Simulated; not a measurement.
# Al4Ag4, PBE: a self-consistent calculation at fixed positions

Program: an electronic-structure code (development build), plane waves with its own PAW datasets. The cell is strained, with displaced atoms. It was generated, and needn't be a real material.

## Input

Lengths are in Å, energies in eV and positions fractional. Keys for the starting density, mixing and convergence are left out.

```yaml
crystal:
  lattice:
    - [4.431485, 2.510901, 0.027845]
    - [-1.496411, 2.544242, 0.00148]
    - [-1.447084, 0.881706, 8.811444]
  atoms:
    - { symbol: Al, position: [0.217073, 0.44654, 0.12111] }
    - { symbol: Al, position: [0.664982, 0.827574, 0.109247] }
    - { symbol: Al, position: [0.295253, 0.036363, 0.890211] }
    - { symbol: Al, position: [0.787065, 0.568306, 0.895693] }
    - { symbol: Ag, position: [0.454186, 0.645579, 0.638827] }
    - { symbol: Ag, position: [0.934893, 0.152299, 0.636697] }
    - { symbol: Ag, position: [0.055257, 0.84062, 0.379665] }
    - { symbol: Ag, position: [0.553894, 0.293289, 0.373801] }
kpoints:
  mp_grid: { grid: [4, 6, 2], shift: [0.0, 0.0, 0.5] }
magnetization:
  spin_polarized: false
scf:
  occupations: { method: fermi_dirac }
  lower_state_search: "off"
hamiltonian:
  pseudopotentials: { kind: paw }
  xc: pbe
basis:
  ecutwfc: 420
```

## Result

- Free energy: -32511.7332 eV per cell, -4063.9666 eV per atom (its zero depends on the PAW datasets)
- Energy extrapolated to zero smearing: -32511.6937 eV per cell
- Valence electrons: 88
- k-points at the start of the run: 24
- Spin: not polarised

Electrons near each atom are the smooth valence density's integral over a sphere (radii in Å: Al 1.40, Ag 1.40). The spheres may overlap, only waves up to 11 Å⁻¹ are summed, and the values aren't ionic charges.

| Atom | Electrons |
|---|---|
| Al 1 | 2.23 |
| Al 2 | 2.32 |
| Al 3 | 2.23 |
| Al 4 | 2.26 |
| Ag 5 | 18.14 |
| Ag 6 | 18.14 |
| Ag 7 | 18.11 |
| Ag 8 | 18.15 |

Long-wave Fourier components of the smooth valence density, as its integral over the cell times exp(-iG·r), in electrons:

| h k l | d, Å | Re | Im |
|---|---|---|---|
| 0 0 1 | 8.815 | -41.5 | 2.04 |
| 1 0 0 | 5.074 | -1.33 | 1.55 |
| 1 0 -1 | 4.569 | 0.93 | -1.02 |
| 0 0 2 | 4.407 | -3.19 | 0.32 |
| 1 0 1 | 4.245 | -1.86 | -0.97 |
| 1 0 -2 | 3.477 | -0.25 | -0.98 |
| 1 0 2 | 3.196 | 2.77 | 0.29 |
| 0 0 3 | 2.938 | 37.6 | -5.20 |
| 0 1 1 | 2.911 | -3.55 | -0.98 |
| 0 1 0 | 2.910 | 2.72 | -1.41 |
| 1 0 -3 | 2.642 | -0.28 | 1.97 |
| 0 1 2 | 2.639 | 1.79 | 4.21 |
| 0 1 -1 | 2.636 | -1.16 | 3.46 |
| 1 -1 -1 | 2.558 | 25.8 | -1.67 |

This state isn't known to be the ground state.
